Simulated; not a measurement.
# SnNC2Cl2H, r2SCAN: a self-consistent calculation at fixed positions

Program: an electronic-structure code (development build), plane waves with its own PAW datasets. The system is an isolated atom, molecule or cluster in a periodic box.

## Input

Lengths are in Å, energies in eV and positions fractional. Keys for the starting density, mixing and convergence are left out.

```yaml
crystal:
  lattice:
    - [14.386678, 0.0, 0.0]
    - [0.0, 12.213055, 0.0]
    - [0.0, 0.0, 12.339863]
  atoms:
    - { symbol: Sn, position: [0.450091418, 0.454952623, 0.461465732] }
    - { symbol: "N", position: [0.560533854, 0.449616198, 0.524043238] }
    - { symbol: C, position: [0.636697338, 0.514542302, 0.477032009], spin: -1.0 }
    - { symbol: C, position: [0.678715441, 0.59260963, 0.52205783], spin: 1.0 }
    - { symbol: Cl, position: [0.321284559, 0.359945307, 0.552882515] }
    - { symbol: H, position: [0.431712299, 0.511518649, 0.345923481] }
    - { symbol: Cl, position: [0.654775136, 0.640054693, 0.654076519] }
kpoints:
  mp_grid: { grid: [1, 1, 1], shift: [0.0, 0.0, 0.0] }
magnetization:
  spin_polarized: true
scf:
  occupations: { method: fermi_dirac }
hamiltonian:
  pseudopotentials: { kind: paw }
  xc: r2scan
basis:
  ecutwfc: 500
```

## Result

- Free energy: -9102.5389 eV per cell, -1300.3627 eV per atom (its zero depends on the PAW datasets)
- Energy extrapolated to zero smearing: -9102.5388 eV per cell
- Valence electrons: 42
- k-points at the start of the run: 1
- Spin: collinear
- Total spin moment of the cell: about 0.0 μB

Electrons near each atom are the smooth valence density's integral over a sphere (radii in Å: Sn 1.40, N 1.02, C 1.06, Cl 1.28, H 0.66). The spheres may overlap, only waves up to 11 Å⁻¹ are summed, and the values aren't ionic charges. The spin moments are the program's own, from other spheres that don't overlap.

| Atom | Electrons | Spin moment, μB |
|---|---|---|
| Sn 1 | 12.79 | 0.00 |
| N 2 | 5.10 | 0.00 |
| C 3 | 4.43 | -0.19 |
| C 4 | 4.26 | 0.22 |
| Cl 5 | 6.14 | 0.00 |
| H 6 | 0.69 | 0.00 |
| Cl 7 | 6.29 | 0.04 |

Long-wave Fourier components of the smooth valence density, as the integral over the cell of the density times exp(-iG·r), in electrons:

| h k l | d, Å | Re | Im |
|---|---|---|---|
| 1 0 0 | 14.387 | -29.2 | 3.36 |
| 0 0 1 | 12.340 | -36.2 | 4.65 |
| 0 1 0 | 12.213 | -34.0 | -2.76 |
| 1 0 1 | 9.366 | 21.5 | -2.43 |
| 1 0 -1 | 9.366 | 29.7 | -0.46 |
| 1 1 0 | 9.311 | 13.4 | 0.09 |
| 1 -1 0 | 9.311 | 36.1 | -5.94 |
| 0 1 1 | 8.680 | 26.7 | 2.77 |
| 0 1 -1 | 8.680 | 33.1 | 6.18 |
| 1 1 1 | 7.432 | -8.13 | -7.11 |
| 1 1 -1 | 7.432 | -18.2 | 2.92 |
| 1 -1 1 | 7.432 | -30.1 | 9.84 |
| 1 -1 -1 | 7.432 | -31.9 | 1.56 |
| 2 0 0 | 7.193 | 4.87 | -2.78 |

This state isn't known to be the ground state.
